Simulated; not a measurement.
# ClLuO4Bi2, a composed functional: a self-consistent calculation at fixed positions

Program: an electronic-structure code (development build), plane waves with its own PAW datasets. The cell is strained, with displaced atoms. It was generated, and needn't be a real material.

## Input

Lengths are in Å, energies in eV and positions fractional. Keys for the starting density, mixing and convergence are left out.

```yaml
crystal:
  lattice:
    - [3.860976, 0.007151, 0.000592]
    - [0.007151, 3.866584, -0.003249]
    - [0.001371, -0.007526, 8.940584]
  atoms:
    - { symbol: Cl, position: [0.005514, 0.037504, 0.511679] }
    - { symbol: Lu, position: [0.018057, 0.970133, 0.002478] }
    - { symbol: O, position: [0.52088, 0.048937, 0.850186] }
    - { symbol: O, position: [0.035259, 0.49399, 0.862531] }
    - { symbol: O, position: [0.554743, 0.937623, 0.164784] }
    - { symbol: O, position: [0.009402, 0.526812, 0.171266] }
    - { symbol: Bi, position: [0.52354, 0.425105, 0.731653] }
    - { symbol: Bi, position: [0.479362, 0.616667, 0.283853] }
kpoints:
  mp_grid: { grid: [5, 5, 2], shift: [0.0, 0.0, 0.5] }
magnetization:
  spin_polarized: false
scf:
  occupations: { method: cold, width: 0.0671 }
  lower_state_search: "off"
hamiltonian:
  pseudopotentials: { kind: paw }
  xc: { exchange: { slater: 0.44, rpbe: 0.56 }, correlation: lda }
basis:
  ecutwfc: 420
```

## Result

- Free energy: -42674.7902 eV per cell, -5334.3488 eV per atom (its zero depends on the PAW datasets)
- Energy extrapolated to zero smearing: -42674.7902 eV per cell
- Valence electrons: 86
- k-points at the start of the run: 25
- Spin: not polarised

Electrons near each atom are the smooth valence density's integral over a sphere (radii in Å: Cl 1.28, Lu 1.40, O 0.95, Bi 1.40). The spheres may overlap, only waves up to 11 Å⁻¹ are summed, and the values aren't ionic charges.

| Atom | Electrons |
|---|---|
| Cl 1 | 6.22 |
| Lu 2 | 22.90 |
| O 3 | 5.90 |
| O 4 | 5.73 |
| O 5 | 6.07 |
| O 6 | 5.74 |
| Bi 7 | 13.19 |
| Bi 8 | 13.74 |

Long-wave Fourier components of the smooth valence density, as its integral over the cell times exp(-iG·r), in electrons:

| h k l | d, Å | Re | Im |
|---|---|---|---|
| 0 0 1 | 8.941 | 25.6 | -0.71 |
| 0 0 2 | 4.470 | -2.52 | 1.80 |
| 0 1 0 | 3.867 | 7.02 | 5.72 |
| 1 0 0 | 3.861 | 4.95 | -1.21 |
| 0 1 -1 | 3.551 | 2.54 | 5.00 |
| 0 1 1 | 3.547 | 30.1 | 3.08 |
| 1 0 1 | 3.545 | 16.6 | -2.24 |
| 1 0 -1 | 3.544 | 18.6 | -0.77 |
| 0 0 3 | 2.980 | 3.84 | 2.87 |
| 0 1 -2 | 2.927 | 30.8 | 2.45 |
| 1 0 2 | 2.922 | 36.9 | -5.27 |
| 0 1 2 | 2.922 | 32.3 | -1.89 |
| 1 0 -2 | 2.921 | 32.6 | -0.47 |
| 1 1 0 | 2.737 | 15.3 | 2.00 |

This state isn't known to be the ground state.
